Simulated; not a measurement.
# Cr2Fe2O7, r2SCAN: a self-consistent calculation at fixed positions

Program: an electronic-structure code (development build), plane waves with its own PAW datasets. The cell is a known structure type with other elements put in, at an estimated volume. It was generated, and needn't be a real material.

## Input

Lengths are in Å, energies in eV and positions fractional. Keys for the starting density, mixing and convergence are left out.

```yaml
crystal:
  lattice:
    - [3.31086334, 4.2963862, 0.0]
    - [3.31086334, -4.2963862, 0.0]
    - [1.15081495, 0.0, -4.7568809]
  atoms:
    - { symbol: Cr, position: [0.311, 0.689, 0.5] }
    - { symbol: Cr, position: [0.689, 0.311, 0.5] }
    - { symbol: Fe, position: [0.239, 0.239, 0.097] }
    - { symbol: Fe, position: [0.761, 0.761, 0.903] }
    - { symbol: O, position: [0.0, 0.0, 0.0] }
    - { symbol: O, position: [0.41, 0.41, 0.781] }
    - { symbol: O, position: [0.59, 0.59, 0.219] }
    - { symbol: O, position: [0.392, 0.07, 0.286] }
    - { symbol: O, position: [0.93, 0.608, 0.714] }
    - { symbol: O, position: [0.608, 0.93, 0.714] }
    - { symbol: O, position: [0.07, 0.392, 0.286] }
kpoints:
  mp_grid: { grid: [4, 4, 4], shift: [0.5, 0.5, 0.5] }
magnetization:
  spin_polarized: false
scf:
  occupations: { method: fermi_dirac, width: 0.0143 }
  lower_state_search: "off"
hamiltonian:
  pseudopotentials: { kind: paw }
  xc: r2scan
basis:
  ecutwfc: 500
```

## Result

- Free energy: -19708.9025 eV per cell, -1791.7184 eV per atom (its zero depends on the PAW datasets)
- Energy extrapolated to zero smearing: -19708.8945 eV per cell
- Valence electrons: 102
- k-points at the start of the run: 20
- Spin: not polarised

Electrons near each atom are the smooth valence density's integral over a sphere (radii in Å: Cr 1.40, Fe 1.40, O 0.95). The spheres may overlap, only waves up to 11 Å⁻¹ are summed, and the values aren't ionic charges.

| Atom | Electrons |
|---|---|
| Cr 1 | 13.08 |
| Cr 2 | 13.08 |
| Fe 3 | 18.35 |
| Fe 4 | 18.35 |
| O 5 | 5.70 |
| O 6 | 5.74 |
| O 7 | 5.74 |
| O 8 | 5.72 |
| O 9 | 5.72 |
| O 10 | 5.72 |
| O 11 | 5.72 |

Long-wave Fourier components of the smooth valence density, as its integral over the cell times exp(-iG·r), in electrons:

| h k l | d, Å | Re | Im |
|---|---|---|---|
| 0 1 0 | 5.151 | -9.21 | 0.00 |
| 1 0 0 | 5.151 | -9.21 | 0.00 |
| 0 0 1 | 4.757 | 1.95 | 0.00 |
| 1 -1 0 | 4.296 | 16.9 | 0.00 |
| 0 1 1 | 3.877 | -6.98 | 0.00 |
| 1 0 1 | 3.877 | -6.98 | 0.00 |
| 1 1 0 | 3.218 | -13.2 | 0.00 |
| 0 1 -1 | 3.207 | 29.2 | 0.00 |
| 1 0 -1 | 3.207 | 29.2 | 0.00 |
| 1 -1 1 | 3.188 | 40.9 | 0.00 |
| 1 -1 -1 | 3.188 | 40.9 | 0.00 |
| 1 1 1 | 3.015 | -41.4 | 0.00 |
| 1 -2 0 | 2.617 | 12.1 | 0.00 |
| 2 -1 0 | 2.617 | 12.1 | 0.00 |

This state isn't known to be the ground state.
